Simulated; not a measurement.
# KYbSe2, PBE: a self-consistent calculation at fixed positions

Program: an electronic-structure code (development build), plane waves with its own PAW datasets. The cell matches entry 8100307 of the Crystallography Open Database, at 0.999 times its volume per atom.

## Input

Lengths are in Å, energies in eV and positions fractional. Keys for the starting density, mixing and convergence are left out.

```yaml
crystal:
  lattice:
    - [2.055088, 3.559516, 0.0]
    - [-2.055088, 3.559516, 0.0]
    - [-2.055088, 1.186502, 7.564153]
  atoms:
    - { symbol: K, position: [0.5, 0.0, 0.5] }
    - { symbol: Yb, position: [0.0, 0.0, 0.0] }
    - { symbol: Se, position: [0.2653, 0.4694, 0.7959] }
    - { symbol: Se, position: [0.7347, 0.5306, 0.2041] }
kpoints:
  mp_grid: { grid: [5, 5, 3], shift: [0.0, 0.5, 0.5] }
magnetization:
  spin_polarized: false
scf:
  occupations: { method: fermi_dirac }
  lower_state_search: "off"
hamiltonian:
  pseudopotentials: { kind: paw }
  xc: pbe
basis:
  ecutwfc: 420
```

## Result

- Free energy: -26277.0003 eV per cell, -6569.2501 eV per atom (its zero depends on the PAW datasets)
- Energy extrapolated to zero smearing: -26276.9018 eV per cell
- Valence electrons: 65
- k-points at the start of the run: 24
- Spin: not polarised

Electrons near each atom are the smooth valence density's integral over a sphere (radii in Å: K 1.40, Yb 1.40, Se 1.40). The spheres may overlap, only waves up to 11 Å⁻¹ are summed, and the values aren't ionic charges.

| Atom | Electrons |
|---|---|
| K 1 | 7.88 |
| Yb 2 | 21.97 |
| Se 3 | 15.10 |
| Se 4 | 15.10 |

Long-wave Fourier components of the smooth valence density, as its integral over the cell times exp(-iG·r), in electrons:

| h k l | d, Å | Re | Im |
|---|---|---|---|
| 0 0 1 | 7.564 | 22.8 | 0.00 |
| 0 0 2 | 3.782 | 3.46 | 0.00 |
| 1 0 0 | 3.517 | 9.73 | 0.00 |
| 0 1 1 | 3.517 | 9.73 | 0.00 |
| 1 1 0 | 3.517 | 9.73 | 0.00 |
| 1 0 -1 | 3.396 | -0.06 | 0.00 |
| 0 1 0 | 3.396 | -0.06 | 0.00 |
| 1 1 1 | 3.396 | -0.06 | 0.00 |
| 0 1 2 | 3.015 | 41.8 | 0.00 |
| 1 0 1 | 3.015 | 41.8 | 0.00 |
| 1 1 -1 | 3.015 | 41.8 | 0.00 |
| 0 1 -1 | 2.801 | 1.33 | 0.00 |
| 1 0 -2 | 2.801 | 1.33 | 0.00 |
| 1 1 2 | 2.801 | 1.33 | 0.00 |

This state isn't known to be the ground state.
